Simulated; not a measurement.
# H2O2PC2, r2SCAN: a self-consistent calculation at fixed positions

Program: an electronic-structure code (development build), plane waves with its own PAW datasets. The cell is a known structure type with other elements put in, then strained and with its atoms displaced. It was generated, and needn't be a real material.

## Input

Lengths are in Å, energies in eV and positions fractional. Keys for the starting density, mixing and convergence are left out.

```yaml
crystal:
  lattice:
    - [2.643736, 0.011028, 0.020584]
    - [-1.312313, 2.171617, -0.027389]
    - [0.216455, -0.207596, 28.865621]
  atoms:
    - { symbol: H, position: [0.665351, 0.330427, 0.38561] }
    - { symbol: O, position: [0.673323, 0.335557, 0.418729] }
    - { symbol: P, position: [0.007674, 0.005204, 0.460368] }
    - { symbol: O, position: [0.334087, 0.667835, 0.499896] }
    - { symbol: H, position: [0.333517, 0.669873, 0.533087] }
    - { symbol: C, position: [0.003691, 0.007943, 0.614894] }
    - { symbol: C, position: [0.662857, 0.332404, 0.615968] }
kpoints:
  mp_grid: { grid: [8, 8, 1], shift: [0.5, 0.0, 0.5] }
magnetization:
  spin_polarized: false
scf:
  occupations: { method: fermi_dirac, width: 0.0192 }
  lower_state_search: "off"
hamiltonian:
  pseudopotentials: { kind: paw }
  xc: r2scan
basis:
  ecutwfc: 500
```

## Result

- Free energy: -2422.2128 eV per cell, -346.0304 eV per atom (its zero depends on the PAW datasets)
- Energy extrapolated to zero smearing: -2422.2114 eV per cell
- Valence electrons: 27
- k-points at the start of the run: 32
- Spin: not polarised

Electrons near each atom are the smooth valence density's integral over a sphere (radii in Å: H 0.66, O 0.95, P 1.39, C 1.06). The spheres may overlap, only waves up to 11 Å⁻¹ are summed, and the values aren't ionic charges.

| Atom | Electrons |
|---|---|
| H 1 | 1.08 |
| O 2 | 6.06 |
| P 3 | 6.37 |
| O 4 | 6.10 |
| H 5 | 1.07 |
| C 6 | 4.47 |
| C 7 | 4.47 |

Long-wave Fourier components of the smooth valence density, as its integral over the cell times exp(-iG·r), in electrons:

| h k l | d, Å | Re | Im |
|---|---|---|---|
| 0 0 1 | 28.860 | -23.6 | 0.69 |
| 0 0 2 | 14.430 | 15.1 | 0.14 |
| 0 0 3 | 9.620 | -5.24 | -2.88 |
| 0 0 4 | 7.215 | -1.95 | 6.40 |
| 0 0 5 | 5.772 | 4.28 | -8.73 |
| 0 0 6 | 4.810 | -2.09 | 8.25 |
| 0 0 7 | 4.123 | -2.31 | -4.81 |
| 0 0 8 | 3.608 | 6.23 | -0.21 |
| 0 0 9 | 3.207 | -7.96 | 4.62 |
| 0 0 10 | 2.886 | 7.31 | -6.62 |
| 0 0 11 | 2.624 | -5.32 | 5.67 |
| 0 0 12 | 2.405 | 3.35 | -2.59 |
| 1 0 0 | 2.268 | -2.36 | 1.41 |
| 1 0 1 | 2.262 | 3.24 | 0.64 |

This state isn't known to be the ground state.
